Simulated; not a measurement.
# Eu2I2O2, r2SCAN: a self-consistent calculation at fixed positions

Program: an electronic-structure code (development build), plane waves with its own PAW datasets. The cell is a known structure type with other elements put in, at an estimated volume. It was generated, and needn't be a real material.

## Input

Lengths are in Å, energies in eV and positions fractional. Keys for the starting density, mixing and convergence are left out.

```yaml
crystal:
  lattice:
    - [4.017144, 0.0, 0.0]
    - [0.0, 4.017144, 0.0]
    - [0.0, 0.0, 9.56681]
  atoms:
    - { symbol: Eu, position: [0.75, 0.75, 0.38386] }
    - { symbol: Eu, position: [0.25, 0.25, 0.61614] }
    - { symbol: I, position: [0.25, 0.25, 0.17918] }
    - { symbol: I, position: [0.75, 0.75, 0.82082] }
    - { symbol: O, position: [0.75, 0.25, 0.5] }
    - { symbol: O, position: [0.25, 0.75, 0.5] }
kpoints:
  mp_grid: { grid: [5, 5, 2], shift: [0.0, 0.0, 0.5] }
magnetization:
  spin_polarized: false
scf:
  occupations: { method: fermi_dirac }
  lower_state_search: standard
hamiltonian:
  pseudopotentials: { kind: paw }
  xc: r2scan
basis:
  ecutwfc: 500
```

## Result

- Free energy: -33750.6381 eV per cell, -5625.1063 eV per atom (its zero depends on the PAW datasets)
- Energy extrapolated to zero smearing: -33750.6330 eV per cell
- Valence electrons: 80
- k-points at the start of the run: 25 (the crystal's symmetry wasn't imposed)
- Spin: not polarised

Electrons near each atom are the smooth valence density's integral over a sphere (radii in Å: Eu 1.40, I 1.40, O 0.95). The spheres may overlap, only waves up to 11 Å⁻¹ are summed, and the values aren't ionic charges.

| Atom | Electrons |
|---|---|
| Eu 1 | 14.72 |
| Eu 2 | 14.72 |
| I 3 | 15.13 |
| I 4 | 15.13 |
| O 5 | 5.75 |
| O 6 | 5.75 |

Long-wave Fourier components of the smooth valence density, as its integral over the cell times exp(-iG·r), in electrons:

| h k l | d, Å | Re | Im |
|---|---|---|---|
| 0 0 1 | 9.567 | -21.4 | 0.00 |
| 0 0 2 | 4.783 | -3.18 | 0.00 |
| 0 1 1 | 3.704 | -6.59 | 0.00 |
| 0 1 -1 | 3.704 | 6.59 | 0.00 |
| 1 0 1 | 3.704 | -6.59 | 0.00 |
| 1 0 -1 | 3.704 | 6.59 | 0.00 |
| 0 0 3 | 3.189 | -18.4 | 0.00 |
| 0 1 2 | 3.076 | -35.5 | -0.01 |
| 0 1 -2 | 3.076 | 35.5 | 0.01 |
| 1 0 2 | 3.076 | -35.5 | 0.00 |
| 1 0 -2 | 3.076 | 35.5 | 0.00 |
| 1 1 0 | 2.841 | -28.5 | -0.01 |
| 1 -1 0 | 2.841 | 28.5 | -0.01 |
| 1 1 1 | 2.723 | -3.48 | 0.00 |

This state isn't known to be the ground state.
